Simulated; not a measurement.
# Eu4Pd2Si6, PBE: a self-consistent calculation at fixed positions

Program: an electronic-structure code (development build), plane waves with its own PAW datasets. The cell is strained, with displaced atoms. It was generated, and needn't be a real material.

## Input

Lengths are in Å, energies in eV and positions fractional. Keys for the starting density, mixing and convergence are left out.

```yaml
crystal:
  lattice:
    - [4.166006, 7.031434, 0.04195]
    - [-4.466928, 7.205172, 0.082531]
    - [-0.021264, 0.037657, 4.386428]
  atoms:
    - { symbol: Eu, position: [0.546547, 0.48523, 0.9419] }
    - { symbol: Eu, position: [0.495151, 0.00737, 0.004638] }
    - { symbol: Eu, position: [0.977788, 0.538402, 0.972444] }
    - { symbol: Pd, position: [0.31614, 0.353905, 0.510353] }
    - { symbol: Pd, position: [0.64829, 0.666143, 0.536293] }
    - { symbol: Si, position: [0.172303, 0.167842, 0.497243] }
    - { symbol: Si, position: [0.834429, 0.338724, 0.536602] }
    - { symbol: Si, position: [0.637031, 0.172466, 0.467903] }
    - { symbol: Si, position: [0.840624, 0.806341, 0.560058] }
    - { symbol: Si, position: [0.170276, 0.652473, 0.520981] }
    - { symbol: Si, position: [0.348723, 0.817471, 0.449616] }
    - { symbol: Eu, position: [0.009748, 0.995211, 0.998756] }
kpoints:
  mp_grid: { grid: [3, 3, 4], shift: [0.0, 0.5, 0.0] }
magnetization:
  spin_polarized: false
scf:
  occupations: { method: fermi_dirac }
  lower_state_search: "off"
hamiltonian:
  pseudopotentials: { kind: paw }
  xc: pbe
basis:
  ecutwfc: 420
```

## Result

- Free energy: -52807.4596 eV per cell, -4400.6216 eV per atom (its zero depends on the PAW datasets)
- Energy extrapolated to zero smearing: -52805.7432 eV per cell
- Valence electrons: 128
- k-points at the start of the run: 19
- Spin: not polarised

Electrons near each atom are the smooth valence density's integral over a sphere (radii in Å: Eu 1.40, Pd 1.40, Si 1.40). The spheres may overlap, only waves up to 11 Å⁻¹ are summed, and the values aren't ionic charges.

| Atom | Electrons |
|---|---|
| Eu 1 | 14.78 |
| Eu 2 | 14.69 |
| Eu 3 | 14.77 |
| Pd 4 | 17.57 |
| Pd 5 | 17.66 |
| Si 6 | 3.34 |
| Si 7 | 3.38 |
| Si 8 | 3.28 |
| Si 9 | 3.45 |
| Si 10 | 3.57 |
| Si 11 | 3.51 |
| Eu 12 | 14.66 |

Long-wave Fourier components of the smooth valence density, as its integral over the cell times exp(-iG·r), in electrons:

| h k l | d, Å | Re | Im |
|---|---|---|---|
| 0 1 0 | 7.515 | -16.1 | 3.35 |
| 1 0 0 | 7.246 | -13.7 | 2.83 |
| 1 1 0 | 7.113 | -12.7 | -2.27 |
| 0 0 1 | 4.386 | 7.51 | 11.2 |
| 1 -1 0 | 4.314 | 24.0 | -6.84 |
| 1 2 0 | 4.230 | 23.5 | -2.77 |
| 2 1 0 | 4.085 | 25.1 | 8.37 |
| 0 1 1 | 3.816 | 12.8 | -8.14 |
| 1 1 1 | 3.762 | 12.0 | -0.56 |
| 0 1 -1 | 3.760 | 17.6 | 9.79 |
| 0 2 0 | 3.757 | 28.0 | -2.88 |
| 1 0 1 | 3.754 | 8.82 | 3.23 |
| 1 0 -1 | 3.750 | 17.0 | 8.15 |
| 1 1 -1 | 3.705 | 7.69 | -1.22 |

This state isn't known to be the ground state.
